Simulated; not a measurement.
# N8C4Si2, a composed functional: a self-consistent calculation at fixed positions

Program: an electronic-structure code (development build), plane waves with its own PAW datasets. The cell is strained, with displaced atoms. It was generated, and needn't be a real material.

## Input

Lengths are in Å, energies in eV and positions fractional. Keys for the starting density, mixing and convergence are left out.

```yaml
crystal:
  lattice:
    - [6.297334, -0.034508, 0.005088]
    - [-0.034508, 6.189403, -0.060375]
    - [0.005088, -0.060375, 6.469072]
  atoms:
    - { symbol: "N", position: [0.106244, 0.099857, 0.106256] }
    - { symbol: "N", position: [0.887024, 0.605817, 0.591434] }
    - { symbol: "N", position: [0.38737, 0.391188, 0.093682] }
    - { symbol: "N", position: [0.600449, 0.905033, 0.612494] }
    - { symbol: "N", position: [0.107125, 0.398292, 0.388542] }
    - { symbol: "N", position: [0.893096, 0.89713, 0.897466] }
    - { symbol: "N", position: [0.400549, 0.090107, 0.391167] }
    - { symbol: "N", position: [0.61352, 0.605934, 0.893604] }
    - { symbol: C, position: [0.002077, 0.999915, 0.002177] }
    - { symbol: C, position: [0.999608, 0.499558, 0.495307] }
    - { symbol: C, position: [0.498657, 0.494402, 0.004039] }
    - { symbol: C, position: [0.502829, 0.007162, 0.504366] }
    - { symbol: Si, position: [0.250585, 0.262118, 0.260534] }
    - { symbol: Si, position: [0.740753, 0.752505, 0.75074] }
kpoints:
  mp_grid: { grid: [3, 3, 3], shift: [0.0, 0.5, 0.0] }
magnetization:
  spin_polarized: false
scf:
  occupations: { method: gaussian, width: 0.0526 }
  lower_state_search: "off"
hamiltonian:
  pseudopotentials: { kind: paw }
  xc: { exchange: pbe, correlation: lyp }
basis:
  ecutwfc: 420
```

## Result

- Free energy: -5351.7065 eV per cell, -382.2647 eV per atom (its zero depends on the PAW datasets)
- Energy extrapolated to zero smearing: -5351.7065 eV per cell
- Valence electrons: 64
- k-points at the start of the run: 14
- Spin: not polarised

Electrons near each atom are the smooth valence density's integral over a sphere (radii in Å: N 1.02, C 1.06, Si 1.40). The spheres may overlap, only waves up to 11 Å⁻¹ are summed, and the values aren't ionic charges.

| Atom | Electrons |
|---|---|
| N 1 | 5.80 |
| N 2 | 5.71 |
| N 3 | 5.83 |
| N 4 | 5.81 |
| N 5 | 5.88 |
| N 6 | 5.78 |
| N 7 | 5.79 |
| N 8 | 5.65 |
| C 9 | 5.96 |
| C 10 | 5.79 |
| C 11 | 5.61 |
| C 12 | 5.99 |
| Si 13 | 7.18 |
| Si 14 | 7.34 |

Long-wave Fourier components of the smooth valence density, as its integral over the cell times exp(-iG·r), in electrons:

| h k l | d, Å | Re | Im |
|---|---|---|---|
| 0 0 1 | 6.468 | 0.19 | -0.26 |
| 1 0 0 | 6.297 | -0.25 | 0.24 |
| 0 1 0 | 6.188 | 0.56 | 0.02 |
| 1 0 1 | 4.515 | -17.1 | -1.30 |
| 0 1 -1 | 4.515 | 16.6 | -0.63 |
| 1 0 -1 | 4.509 | 17.4 | 0.73 |
| 1 -1 0 | 4.438 | 16.2 | -0.03 |
| 0 1 1 | 4.429 | -16.3 | 0.24 |
| 1 1 0 | 4.390 | -17.3 | 0.16 |
| 1 -1 1 | 3.685 | 26.3 | 0.58 |
| 1 1 -1 | 3.654 | 25.4 | 0.01 |
| 1 -1 -1 | 3.635 | 26.4 | -0.24 |
| 1 1 1 | 3.611 | 25.3 | 0.57 |
| 0 0 2 | 3.234 | 14.4 | 0.43 |

This state isn't known to be the ground state.
